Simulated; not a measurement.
# CH4, BLYP: a self-consistent calculation at fixed positions

Program: an electronic-structure code (development build), plane waves with its own PAW datasets. The system is an isolated atom, molecule or cluster in a periodic box.

## Input

Lengths are in Å, energies in eV and positions fractional. Keys for the starting density, mixing and convergence are left out.

```yaml
crystal:
  lattice:
    - [9.6032, 0.0, 0.0]
    - [0.0, 9.646568, 0.0]
    - [0.0, 0.0, 9.50096]
  atoms:
    - { symbol: C, position: [0.520460276, 0.504396582, 0.461628859] }
    - { symbol: H, position: [0.58832724, 0.409821998, 0.423598081] }
    - { symbol: H, position: [0.547630097, 0.590178002, 0.416102794] }
    - { symbol: H, position: [0.534164094, 0.502996539, 0.583897206] }
    - { symbol: H, position: [0.41167276, 0.468500119, 0.436398957] }
kpoints:
  mp_grid: { grid: [1, 1, 1], shift: [0.0, 0.0, 0.0] }
magnetization:
  spin_polarized: false
scf:
  occupations: { method: fermi_dirac, width: 0.0551 }
  lower_state_search: "off"
hamiltonian:
  pseudopotentials: { kind: paw }
  xc: blyp
basis:
  ecutwfc: 420
```

## Result

- Free energy: -316.2075 eV per cell, -63.2415 eV per atom (its zero depends on the PAW datasets)
- Energy extrapolated to zero smearing: -316.2075 eV per cell
- Valence electrons: 8
- k-points at the start of the run: 1
- Spin: not polarised

Electrons near each atom are the smooth valence density's integral over a sphere (radii in Å: C 1.06, H 0.66). The spheres may overlap, only waves up to 11 Å⁻¹ are summed, and the values aren't ionic charges.

| Atom | Electrons |
|---|---|
| C 1 | 4.51 |
| H 2 | 0.78 |
| H 3 | 1.04 |
| H 4 | 0.79 |
| H 5 | 0.83 |

Long-wave Fourier components of the smooth valence density, as its integral over the cell times exp(-iG·r), in electrons:

| h k l | d, Å | Re | Im |
|---|---|---|---|
| 0 1 0 | 9.647 | -7.32 | -0.06 |
| 1 0 0 | 9.603 | -7.24 | 0.97 |
| 0 0 1 | 9.501 | -7.07 | -1.71 |
| 1 1 0 | 6.806 | 6.66 | -0.84 |
| 1 -1 0 | 6.806 | 6.63 | -0.81 |
| 0 1 1 | 6.769 | 6.45 | 1.56 |
| 0 1 -1 | 6.769 | 6.53 | -1.44 |
| 1 0 1 | 6.754 | 6.60 | 0.67 |
| 1 0 -1 | 6.754 | 6.23 | -2.34 |
| 1 1 1 | 5.533 | -6.03 | -0.62 |
| 1 1 -1 | 5.533 | -5.78 | 2.06 |
| 1 -1 1 | 5.533 | -6.03 | -0.60 |
| 1 -1 -1 | 5.533 | -5.74 | 2.02 |
| 0 2 0 | 4.823 | 5.63 | 0.10 |

This state isn't known to be the ground state.
